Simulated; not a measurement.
# Ba2YbBiO6, r2SCAN: a self-consistent calculation at fixed positions

Program: an electronic-structure code (development build), plane waves with its own PAW datasets. The cell is disordered. It was generated, and needn't be a real material.

## Input

Lengths are in Å, energies in eV and positions fractional. Keys for the starting density, mixing and convergence are left out.

```yaml
crystal:
  lattice:
    - [3.187218, 3.901371, 1.157127]
    - [-5.050162, 1.045702, -0.855335]
    - [-0.347975, -1.112689, 7.12332]
  atoms:
    - { symbol: Ba, position: [0.620702, 0.635208, 0.818979] }
    - { symbol: Ba, position: [0.039707, 0.156772, 0.506124] }
    - { symbol: Yb, position: [0.178296, 0.814176, 0.110792] }
    - { symbol: Bi, position: [0.672114, 0.385214, 0.319656] }
    - { symbol: O, position: [0.508147, 0.694958, 0.453321] }
    - { symbol: O, position: [0.057142, 0.296634, 0.947819] }
    - { symbol: O, position: [0.3237, 0.340119, 0.101478] }
    - { symbol: O, position: [0.713774, 0.122503, 0.055212] }
    - { symbol: O, position: [0.065275, 0.677733, 0.59538] }
    - { symbol: O, position: [0.431377, 0.949774, 0.596105] }
kpoints:
  mp_grid: { grid: [4, 4, 3], shift: [0.0, 0.0, 0.0] }
magnetization:
  spin_polarized: false
scf:
  occupations: { method: fermi_dirac }
  lower_state_search: standard
hamiltonian:
  pseudopotentials: { kind: paw }
  xc: r2scan
basis:
  ecutwfc: 500
```

## Result

- Free energy: -41549.4927 eV per cell, -4154.9493 eV per atom (its zero depends on the PAW datasets)
- Energy extrapolated to zero smearing: -41549.3892 eV per cell
- Valence electrons: 95
- k-points at the start of the run: 26
- Spin: not polarised

Electrons near each atom are the smooth valence density's integral over a sphere (radii in Å: Ba 1.40, Yb 1.40, Bi 1.40, O 0.95). The spheres may overlap, only waves up to 11 Å⁻¹ are summed, and the values aren't ionic charges.

| Atom | Electrons |
|---|---|
| Ba 1 | 7.40 |
| Ba 2 | 7.47 |
| Yb 3 | 22.04 |
| Bi 4 | 13.04 |
| O 5 | 5.57 |
| O 6 | 5.48 |
| O 7 | 5.54 |
| O 8 | 5.55 |
| O 9 | 5.52 |
| O 10 | 5.44 |

Long-wave Fourier components of the smooth valence density, as its integral over the cell times exp(-iG·r), in electrons:

| h k l | d, Å | Re | Im |
|---|---|---|---|
| 0 0 1 | 7.141 | 7.08 | -17.2 |
| 0 1 0 | 4.546 | -0.89 | 8.55 |
| 1 0 0 | 4.531 | 0.97 | -10.9 |
| 1 -1 0 | 4.437 | -11.3 | -11.4 |
| 0 1 -1 | 4.074 | 6.70 | 0.00 |
| 1 -1 1 | 4.005 | -19.9 | 4.33 |
| 1 0 1 | 3.835 | 4.01 | -10.7 |
| 1 0 -1 | 3.816 | 11.9 | -12.1 |
| 0 1 1 | 3.634 | 2.08 | 1.45 |
| 0 0 2 | 3.571 | 15.3 | -18.7 |
| 1 -1 -1 | 3.570 | 10.2 | -10.1 |
| 0 1 -2 | 2.997 | -7.89 | 16.2 |
| 1 -1 2 | 2.973 | -15.6 | 30.2 |
| 1 0 2 | 2.812 | -18.1 | -17.9 |

This state isn't known to be the ground state.
